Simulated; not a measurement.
# Cd2H4O4, PBE: a self-consistent calculation at fixed positions

Program: an electronic-structure code (development build), plane waves with its own PAW datasets. The cell is strained, with displaced atoms. It was generated, and needn't be a real material.

## Input

Lengths are in Å, energies in eV and positions fractional. Keys for the starting density, mixing and convergence are left out.

```yaml
crystal:
  lattice:
    - [-0.08918, 0.008532, 3.296657]
    - [5.522584, 0.00918, -0.001888]
    - [2.724986, 4.980742, 1.660421]
  atoms:
    - { symbol: Cd, position: [0.853034, 0.841624, 0.302792] }
    - { symbol: Cd, position: [0.146175, 0.150296, 0.703028] }
    - { symbol: H, position: [0.15237, 0.67263, 0.669474] }
    - { symbol: H, position: [0.853162, 0.345772, 0.313916] }
    - { symbol: H, position: [0.842819, 0.496444, 0.002417] }
    - { symbol: O, position: [0.491223, 0.102461, 0.991261] }
    - { symbol: O, position: [0.211572, 0.616232, 0.544032] }
    - { symbol: O, position: [0.77505, 0.150196, 0.459524] }
    - { symbol: H, position: [0.26627, 0.673139, 0.99022] }
    - { symbol: O, position: [0.928107, 0.679205, 0.007079] }
kpoints:
  mp_grid: { grid: [6, 4, 4], shift: [0.5, 0.5, 0.5] }
magnetization:
  spin_polarized: false
scf:
  occupations: { method: fermi_dirac }
  lower_state_search: "off"
hamiltonian:
  pseudopotentials: { kind: paw }
  xc: pbe
basis:
  ecutwfc: 420
```

## Result

- Free energy: -18839.3433 eV per cell, -1883.9343 eV per atom (its zero depends on the PAW datasets)
- Energy extrapolated to zero smearing: -18839.3423 eV per cell
- Valence electrons: 68
- k-points at the start of the run: 48
- Spin: not polarised

Electrons near each atom are the smooth valence density's integral over a sphere (radii in Å: Cd 1.40, H 0.66, O 0.95). The spheres may overlap, only waves up to 11 Å⁻¹ are summed, and the values aren't ionic charges.

| Atom | Electrons |
|---|---|
| Cd 1 | 18.97 |
| Cd 2 | 18.96 |
| H 3 | 1.25 |
| H 4 | 1.03 |
| H 5 | 0.84 |
| O 6 | 5.58 |
| O 7 | 5.96 |
| O 8 | 5.86 |
| H 9 | 0.77 |
| O 10 | 5.86 |

Long-wave Fourier components of the smooth valence density, as its integral over the cell times exp(-iG·r), in electrons:

| h k l | d, Å | Re | Im |
|---|---|---|---|
| 0 0 1 | 4.972 | -9.33 | 0.37 |
| 0 1 1 | 4.834 | 19.9 | 1.37 |
| 0 1 0 | 4.819 | 18.5 | 1.76 |
| 1 0 1 | 3.134 | 16.8 | 1.01 |
| 1 0 0 | 3.124 | 18.9 | 1.75 |
| 1 -1 0 | 2.865 | 14.3 | -2.44 |
| 0 1 2 | 2.846 | -19.3 | 4.92 |
| 0 1 -1 | 2.837 | -20.9 | 2.38 |
| 1 1 1 | 2.797 | 11.6 | -0.78 |
| 0 2 1 | 2.760 | 26.2 | 1.85 |
| 0 0 2 | 2.486 | -4.24 | 0.59 |
| 1 -1 1 | 2.485 | -5.55 | -11.3 |
| 1 -1 -1 | 2.479 | -3.59 | -10.8 |
| 1 1 2 | 2.444 | -7.14 | 9.49 |

This state isn't known to be the ground state.
